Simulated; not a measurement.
# Ge4Rb4I12, RPBE: a self-consistent calculation at fixed positions

Program: an electronic-structure code (development build), plane waves with its own PAW datasets. The cell is disordered. It was generated, and needn't be a real material.

## Input

Lengths are in Å, energies in eV and positions fractional. Keys for the starting density, mixing and convergence are left out.

```yaml
crystal:
  lattice:
    - [8.786237, 1.610551, -2.250594]
    - [0.762126, 10.378146, 1.619045]
    - [0.022096, -0.397139, 9.522768]
  atoms:
    - { symbol: Ge, position: [0.405857, 0.340056, 0.869318] }
    - { symbol: Ge, position: [0.066023, 0.402565, 0.169299] }
    - { symbol: Ge, position: [0.231453, 0.360184, 0.547497] }
    - { symbol: Ge, position: [0.519912, 0.74187, 0.029524] }
    - { symbol: Rb, position: [0.349091, 0.023865, 0.46546] }
    - { symbol: Rb, position: [0.906043, 0.95674, 0.488817] }
    - { symbol: Rb, position: [0.72724, 0.964388, 0.86613] }
    - { symbol: Rb, position: [0.132069, 0.648318, 0.890385] }
    - { symbol: I, position: [0.539049, 0.038395, 0.161109] }
    - { symbol: I, position: [0.355174, 0.583277, 0.392722] }
    - { symbol: I, position: [0.615482, 0.280624, 0.568655] }
    - { symbol: I, position: [0.984097, 0.619361, 0.362727] }
    - { symbol: I, position: [0.627779, 0.736702, 0.374766] }
    - { symbol: I, position: [0.098361, 0.859708, 0.189537] }
    - { symbol: I, position: [0.838985, 0.439986, 0.772496] }
    - { symbol: I, position: [0.445021, 0.346163, 0.209211] }
    - { symbol: I, position: [0.283321, 0.008518, 0.848964] }
    - { symbol: I, position: [0.486433, 0.611165, 0.741102] }
    - { symbol: I, position: [0.029148, 0.161821, 0.001756] }
    - { symbol: I, position: [0.821697, 0.32682, 0.329888] }
kpoints:
  mp_grid: { grid: [2, 2, 2], shift: [0.0, 0.5, 0.5] }
magnetization:
  spin_polarized: false
scf:
  occupations: { method: fermi_dirac }
  lower_state_search: "off"
hamiltonian:
  pseudopotentials: { kind: paw }
  xc: rpbe
basis:
  ecutwfc: 420
```

## Result

- Free energy: -120566.0193 eV per cell, -6028.3010 eV per atom (its zero depends on the PAW datasets)
- Energy extrapolated to zero smearing: -120565.8183 eV per cell
- Valence electrons: 296
- k-points at the start of the run: 4
- Spin: not polarised

Electrons near each atom are the smooth valence density's integral over a sphere (radii in Å: Ge 1.40, Rb 1.40, I 1.40). The spheres may overlap, only waves up to 11 Å⁻¹ are summed, and the values aren't ionic charges.

| Atom | Electrons |
|---|---|
| Ge 1 | 12.31 |
| Ge 2 | 12.28 |
| Ge 3 | 12.35 |
| Ge 4 | 12.32 |
| Rb 5 | 7.45 |
| Rb 6 | 7.43 |
| Rb 7 | 7.45 |
| Rb 8 | 7.45 |
| I 9 | 15.08 |
| I 10 | 15.04 |
| I 11 | 15.06 |
| I 12 | 15.05 |
| I 13 | 15.06 |
| I 14 | 15.08 |
| I 15 | 15.04 |
| I 16 | 15.01 |
| I 17 | 15.07 |
| I 18 | 15.04 |
| I 19 | 15.03 |
| I 20 | 15.06 |

Long-wave Fourier components of the smooth valence density, as the integral over the cell of the density times exp(-iG·r), in electrons:

| h k l | d, Å | Re | Im |
|---|---|---|---|
| 0 1 0 | 10.156 | -32.1 | -16.6 |
| 0 0 1 | 9.092 | 0.34 | -31.8 |
| 1 0 0 | 8.658 | -26.7 | -15.8 |
| 1 1 0 | 7.548 | 3.62 | -7.63 |
| 0 1 1 | 7.442 | 46.0 | -4.97 |
| 1 0 -1 | 7.386 | 4.69 | -2.48 |
| 0 1 -1 | 6.259 | 22.0 | -1.03 |
| 1 1 -1 | 6.169 | -27.6 | -33.9 |
| 1 -1 0 | 5.922 | -1.70 | 3.61 |
| 1 -1 -1 | 5.796 | -4.65 | -9.36 |
| 1 0 1 | 5.543 | 7.32 | -33.0 |
| 1 1 1 | 5.503 | 13.1 | -9.53 |
| 0 2 0 | 5.078 | -0.96 | 20.9 |
| 1 2 0 | 4.929 | 7.73 | -10.1 |

This state isn't known to be the ground state.
